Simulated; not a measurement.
# Hf2, PBE: a self-consistent calculation at fixed positions

Program: an electronic-structure code (development build), plane waves with its own PAW datasets. The system is an isolated atom, molecule or cluster in a periodic box.

## Input

Lengths are in Å, energies in eV and positions fractional. Keys for the starting density, mixing and convergence are left out.

```yaml
crystal:
  lattice:
    - [12.496446, 0.0, 0.0]
    - [0.0, 13.950612, 0.0]
    - [0.0, 0.0, 11.057026]
  atoms:
    - { symbol: Hf, position: [0.888137, 0.676794, 0.322103] }
    - { symbol: Hf, position: [0.028158, 0.841545, 0.449722] }
kpoints:
  mp_grid: { grid: [1, 1, 1], shift: [0.0, 0.0, 0.0] }
magnetization:
  spin_polarized: false
scf:
  occupations: { method: fermi_dirac }
  lower_state_search: "off"
hamiltonian:
  pseudopotentials: { kind: paw }
  xc: pbe
basis:
  ecutwfc: 420
```

## Result

- Free energy: -31431.4763 eV per cell, -15715.7382 eV per atom (its zero depends on the PAW datasets)
- Energy extrapolated to zero smearing: -31431.2395 eV per cell
- Valence electrons: 52
- k-points at the start of the run: 1
- Spin: not polarised

Electrons near each atom are the smooth valence density's integral over a sphere (radii in Å: Hf 1.40). The spheres may overlap, only waves up to 11 Å⁻¹ are summed, and the values aren't ionic charges.

| Atom | Electrons |
|---|---|
| Hf 1 | 23.63 |
| Hf 2 | 23.63 |

Long-wave Fourier components of the smooth valence density, as its integral over the cell times exp(-iG·r), in electrons:

| h k l | d, Å | Re | Im |
|---|---|---|---|
| 0 1 0 | 13.951 | 2.54 | 44.0 |
| 1 0 0 | 12.496 | 44.0 | 11.9 |
| 0 0 1 | 11.057 | -34.7 | -30.3 |
| 1 1 0 | 9.308 | -5.81 | 27.9 |
| 1 -1 0 | 9.308 | 15.5 | -46.6 |
| 0 1 1 | 8.665 | 18.2 | -23.5 |
| 0 1 -1 | 8.665 | -33.9 | -34.7 |
| 1 0 1 | 8.281 | -18.1 | -27.0 |
| 1 0 -1 | 8.281 | -43.6 | 21.3 |
| 1 1 1 | 7.121 | 8.23 | -6.24 |
| 1 1 -1 | 7.121 | -19.7 | -35.2 |
| 1 -1 1 | 7.121 | -38.8 | 22.9 |
| 1 -1 -1 | 7.121 | 16.3 | 38.9 |
| 0 2 0 | 6.975 | -24.1 | 2.79 |

This state isn't known to be the ground state.
